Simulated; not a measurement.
# Sc6Sn2B2, PBE: a self-consistent calculation at fixed positions

Program: an electronic-structure code (development build), plane waves with its own PAW datasets. The cell is strained, with displaced atoms. It was generated, and needn't be a real material.

## Input

Lengths are in Å, energies in eV and positions fractional. Keys for the starting density, mixing and convergence are left out.

```yaml
crystal:
  lattice:
    - [9.248446, 0.089272, 0.009585]
    - [0.044636, 4.745533, -0.013897]
    - [0.004793, -0.013897, 4.794426]
  atoms:
    - { symbol: Sc, position: [0.989791, 0.503885, 0.505787] }
    - { symbol: Sc, position: [0.496637, 0.503411, 0.518403] }
    - { symbol: Sc, position: [0.257767, 0.021525, 0.505167] }
    - { symbol: Sc, position: [0.750946, 0.02013, 0.460671] }
    - { symbol: Sc, position: [0.253007, 0.491364, 0.957561] }
    - { symbol: Sc, position: [0.757793, 0.509443, 0.003247] }
    - { symbol: Sn, position: [0.989388, 0.997644, 0.997879] }
    - { symbol: Sn, position: [0.49517, 0.003815, 0.006524] }
    - { symbol: B, position: [0.255303, 0.487192, 0.482393] }
    - { symbol: B, position: [0.757763, 0.512723, 0.502615] }
kpoints:
  mp_grid: { grid: [2, 4, 4], shift: [0.0, 0.0, 0.0] }
magnetization:
  spin_polarized: false
scf:
  occupations: { method: fermi_dirac }
  lower_state_search: "off"
hamiltonian:
  pseudopotentials: { kind: paw }
  xc: pbe
basis:
  ecutwfc: 420
```

## Result

- Free energy: -25180.4924 eV per cell, -2518.0492 eV per atom (its zero depends on the PAW datasets)
- Energy extrapolated to zero smearing: -25180.4375 eV per cell
- Valence electrons: 100
- k-points at the start of the run: 20
- Spin: not polarised

Electrons near each atom are the smooth valence density's integral over a sphere (radii in Å: Sc 1.40, Sn 1.40, B 1.15). The spheres may overlap, only waves up to 11 Å⁻¹ are summed, and the values aren't ionic charges.

| Atom | Electrons |
|---|---|
| Sc 1 | 9.62 |
| Sc 2 | 9.58 |
| Sc 3 | 9.56 |
| Sc 4 | 9.55 |
| Sc 5 | 9.54 |
| Sc 6 | 9.53 |
| Sn 7 | 12.27 |
| Sn 8 | 12.27 |
| B 9 | 2.89 |
| B 10 | 2.92 |

Long-wave Fourier components of the smooth valence density, as its integral over the cell times exp(-iG·r), in electrons:

| h k l | d, Å | Re | Im |
|---|---|---|---|
| 1 0 0 | 9.247 | -0.13 | 0.92 |
| 0 0 1 | 4.794 | 0.24 | 1.05 |
| 0 1 0 | 4.745 | 0.12 | -1.93 |
| 2 0 0 | 4.624 | 0.14 | 6.06 |
| 1 0 1 | 4.260 | 4.75 | 0.40 |
| 1 1 0 | 4.255 | -2.02 | 0.59 |
| 1 0 -1 | 4.253 | -3.73 | 0.67 |
| 1 -1 0 | 4.189 | 0.77 | -0.46 |
| 0 1 -1 | 3.382 | 8.59 | 5.76 |
| 0 1 1 | 3.363 | 8.28 | -2.81 |
| 2 1 0 | 3.343 | 7.89 | 2.06 |
| 2 0 1 | 3.332 | 7.71 | 1.12 |
| 2 0 -1 | 3.325 | 7.90 | -0.33 |
| 2 -1 0 | 3.280 | 7.64 | -1.95 |

This state isn't known to be the ground state.
